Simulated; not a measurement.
# Eu3BO, r2SCAN: a self-consistent calculation at fixed positions

Program: an electronic-structure code (development build), plane waves with its own PAW datasets. The cell is a known structure type with other elements put in, then strained and with its atoms displaced. It was generated, and needn't be a real material.

## Input

Lengths are in Å, energies in eV and positions fractional. Keys for the starting density, mixing and convergence are left out.

```yaml
crystal:
  lattice:
    - [4.811557, 0.022427, 0.089193]
    - [0.022427, 4.737265, -0.108309]
    - [0.089193, -0.108309, 4.773765]
  atoms:
    - { symbol: Eu, position: [0.4898, 0.009741, 0.009268] }
    - { symbol: Eu, position: [0.006355, 0.505198, 0.020257] }
    - { symbol: Eu, position: [0.988101, 0.994452, 0.516202] }
    - { symbol: B, position: [0.492224, 0.50222, 0.511015] }
    - { symbol: O, position: [0.989832, 0.9909, 0.010999] }
kpoints:
  mp_grid: { grid: [4, 4, 4], shift: [0.5, 0.5, 0.0] }
magnetization:
  spin_polarized: false
scf:
  occupations: { method: fermi_dirac }
  lower_state_search: standard
hamiltonian:
  pseudopotentials: { kind: paw }
  xc: r2scan
basis:
  ecutwfc: 500
```

## Result

- Free energy: -27045.2969 eV per cell, -5409.0594 eV per atom (its zero depends on the PAW datasets)
- Energy extrapolated to zero smearing: -27045.1456 eV per cell
- Valence electrons: 60
- k-points at the start of the run: 32
- Spin: not polarised

Electrons near each atom are the smooth valence density's integral over a sphere (radii in Å: Eu 1.40, B 1.15, O 0.95). The spheres may overlap, only waves up to 11 Å⁻¹ are summed, and the values aren't ionic charges.

| Atom | Electrons |
|---|---|
| Eu 1 | 14.82 |
| Eu 2 | 14.85 |
| Eu 3 | 14.83 |
| B 4 | 2.13 |
| O 5 | 5.78 |

Long-wave Fourier components of the smooth valence density, as its integral over the cell times exp(-iG·r), in electrons:

| h k l | d, Å | Re | Im |
|---|---|---|---|
| 1 0 0 | 4.809 | 16.1 | -0.17 |
| 0 0 1 | 4.768 | 16.0 | -1.30 |
| 0 1 0 | 4.733 | 16.0 | 0.43 |
| 1 0 1 | 3.451 | -4.37 | -1.62 |
| 0 1 -1 | 3.439 | -4.13 | -1.80 |
| 1 1 0 | 3.392 | -4.25 | 2.54 |
| 1 -1 0 | 3.356 | -4.08 | -0.70 |
| 1 0 -1 | 3.324 | -3.96 | -1.39 |
| 0 1 1 | 3.285 | -4.00 | 0.93 |
| 1 -1 1 | 2.823 | -23.9 | 0.91 |
| 1 1 -1 | 2.772 | -23.4 | -2.20 |
| 1 1 1 | 2.755 | -23.2 | 2.44 |
| 1 -1 -1 | 2.671 | -22.3 | -3.62 |
| 2 0 0 | 2.404 | 27.3 | 2.06 |

This state isn't known to be the ground state.
